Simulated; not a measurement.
# Nd3GaN, PBE: a self-consistent calculation at fixed positions

Program: an electronic-structure code (development build), plane waves with its own PAW datasets. The cell matches entry 1523788 of the Crystallography Open Database, at 0.991 times its volume per atom.

## Input

Lengths are in Å, energies in eV and positions fractional. Keys for the starting density, mixing and convergence are left out.

```yaml
crystal:
  lattice:
    - [5.048009, 0.0, 0.0]
    - [0.0, 5.048009, 0.0]
    - [0.0, 0.0, 5.048009]
  atoms:
    - { symbol: Nd, position: [0.0, 0.5, 0.5] }
    - { symbol: Nd, position: [0.5, 0.0, 0.5] }
    - { symbol: Nd, position: [0.5, 0.5, 0.0] }
    - { symbol: Ga, position: [0.5, 0.5, 0.5] }
    - { symbol: "N", position: [0.0, 0.0, 0.0] }
kpoints:
  mp_grid: { grid: [4, 4, 4], shift: [0.0, 0.0, 0.0] }
magnetization:
  spin_polarized: false
scf:
  occupations: { method: fermi_dirac }
  lower_state_search: "off"
hamiltonian:
  pseudopotentials: { kind: paw }
  xc: pbe
basis:
  ecutwfc: 420
```

## Result

- Free energy: -26149.4672 eV per cell, -5229.8934 eV per atom (its zero depends on the PAW datasets)
- Energy extrapolated to zero smearing: -26148.6795 eV per cell
- Valence electrons: 60
- k-points at the start of the run: 10
- Spin: not polarised

Electrons near each atom are the smooth valence density's integral over a sphere (radii in Å: Nd 1.40, Ga 1.40, N 1.02). The spheres may overlap, only waves up to 11 Å⁻¹ are summed, and the values aren't ionic charges.

| Atom | Electrons |
|---|---|
| Nd 1 | 11.76 |
| Nd 2 | 11.76 |
| Nd 3 | 11.76 |
| Ga 4 | 13.25 |
| N 5 | 4.24 |

Long-wave Fourier components of the smooth valence density, as its integral over the cell times exp(-iG·r), in electrons:

| h k l | d, Å | Re | Im |
|---|---|---|---|
| 0 0 1 | 5.048 | -17.3 | 0.00 |
| 0 1 0 | 5.048 | -17.3 | 0.00 |
| 1 0 0 | 5.048 | -17.3 | 0.00 |
| 0 1 1 | 3.570 | 6.17 | 0.00 |
| 0 1 -1 | 3.570 | 6.17 | 0.00 |
| 1 0 1 | 3.570 | 6.17 | 0.00 |
| 1 0 -1 | 3.570 | 6.17 | 0.00 |
| 1 1 0 | 3.570 | 6.17 | 0.00 |
| 1 -1 0 | 3.570 | 6.17 | 0.00 |
| 1 1 1 | 2.914 | 13.3 | 0.00 |
| 1 1 -1 | 2.914 | 13.3 | 0.00 |
| 1 -1 1 | 2.914 | 13.3 | 0.00 |
| 1 -1 -1 | 2.914 | 13.3 | 0.00 |
| 0 0 2 | 2.524 | 26.1 | 0.00 |

This state isn't known to be the ground state.
